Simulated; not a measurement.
# K2GeAs6, a composed functional: a self-consistent calculation at fixed positions

Program: an electronic-structure code (development build), plane waves with its own PAW datasets. The cell is a known structure type with other elements put in, then strained and with its atoms displaced. It was generated, and needn't be a real material.

## Input

Lengths are in Å, energies in eV and positions fractional. Keys for the starting density, mixing and convergence are left out.

```yaml
crystal:
  lattice:
    - [3.076343, 5.390939, 0.049099]
    - [-3.072043, 5.388457, 0.036997]
    - [0.010013, 0.041128, 5.137497]
  atoms:
    - { symbol: K, position: [0.340629, 0.325639, 0.690053] }
    - { symbol: K, position: [0.668148, 0.671751, 0.294384] }
    - { symbol: Ge, position: [0.998101, 0.995276, 0.996991] }
    - { symbol: As, position: [0.151751, 0.701062, 0.224876] }
    - { symbol: As, position: [0.158377, 0.135842, 0.215809] }
    - { symbol: As, position: [0.702645, 0.150015, 0.221649] }
    - { symbol: As, position: [0.851268, 0.286137, 0.777208] }
    - { symbol: As, position: [0.288585, 0.849854, 0.77602] }
    - { symbol: As, position: [0.861721, 0.8458, 0.777284] }
kpoints:
  mp_grid: { grid: [4, 4, 4], shift: [0.5, 0.0, 0.5] }
magnetization:
  spin_polarized: false
scf:
  occupations: { method: cold, width: 0.0609 }
  lower_state_search: "off"
hamiltonian:
  pseudopotentials: { kind: paw }
  xc:
    exchange: { pbe: { weight: 1.0, kappa: 0.776, mu: 0.2701 } }
    correlation: lyp
basis:
  ecutwfc: 420
```

## Result

- Free energy: -36675.1129 eV per cell, -4075.0125 eV per atom (its zero depends on the PAW datasets)
- Energy extrapolated to zero smearing: -36675.1125 eV per cell
- Valence electrons: 122
- k-points at the start of the run: 32
- Spin: not polarised

Electrons near each atom are the smooth valence density's integral over a sphere (radii in Å: K 1.40, Ge 1.40, As 1.40). The spheres may overlap, only waves up to 11 Å⁻¹ are summed, and the values aren't ionic charges.

| Atom | Electrons |
|---|---|
| K 1 | 8.01 |
| K 2 | 8.00 |
| Ge 3 | 17.20 |
| As 4 | 14.60 |
| As 5 | 14.55 |
| As 6 | 14.61 |
| As 7 | 14.68 |
| As 8 | 14.70 |
| As 9 | 14.68 |

Long-wave Fourier components of the smooth valence density, as its integral over the cell times exp(-iG·r), in electrons:

| h k l | d, Å | Re | Im |
|---|---|---|---|
| 1 1 0 | 5.389 | 30.2 | 1.66 |
| 1 0 0 | 5.342 | 28.5 | -0.95 |
| 0 1 0 | 5.339 | 29.7 | 0.95 |
| 0 0 1 | 5.137 | 21.0 | 0.10 |
| 1 1 1 | 3.748 | 20.2 | 1.24 |
| 1 0 1 | 3.724 | 11.7 | 2.20 |
| 0 1 1 | 3.710 | 12.4 | 0.58 |
| 0 1 -1 | 3.693 | 20.6 | -0.02 |
| 1 1 -1 | 3.689 | 12.4 | -1.97 |
| 1 0 -1 | 3.682 | 21.3 | -1.76 |
| 2 1 0 | 3.103 | 2.63 | 0.76 |
| 1 2 0 | 3.101 | 2.85 | -1.17 |
| 1 -1 0 | 3.074 | 2.05 | -2.58 |
| 2 2 0 | 2.695 | -19.2 | 0.62 |

This state isn't known to be the ground state.
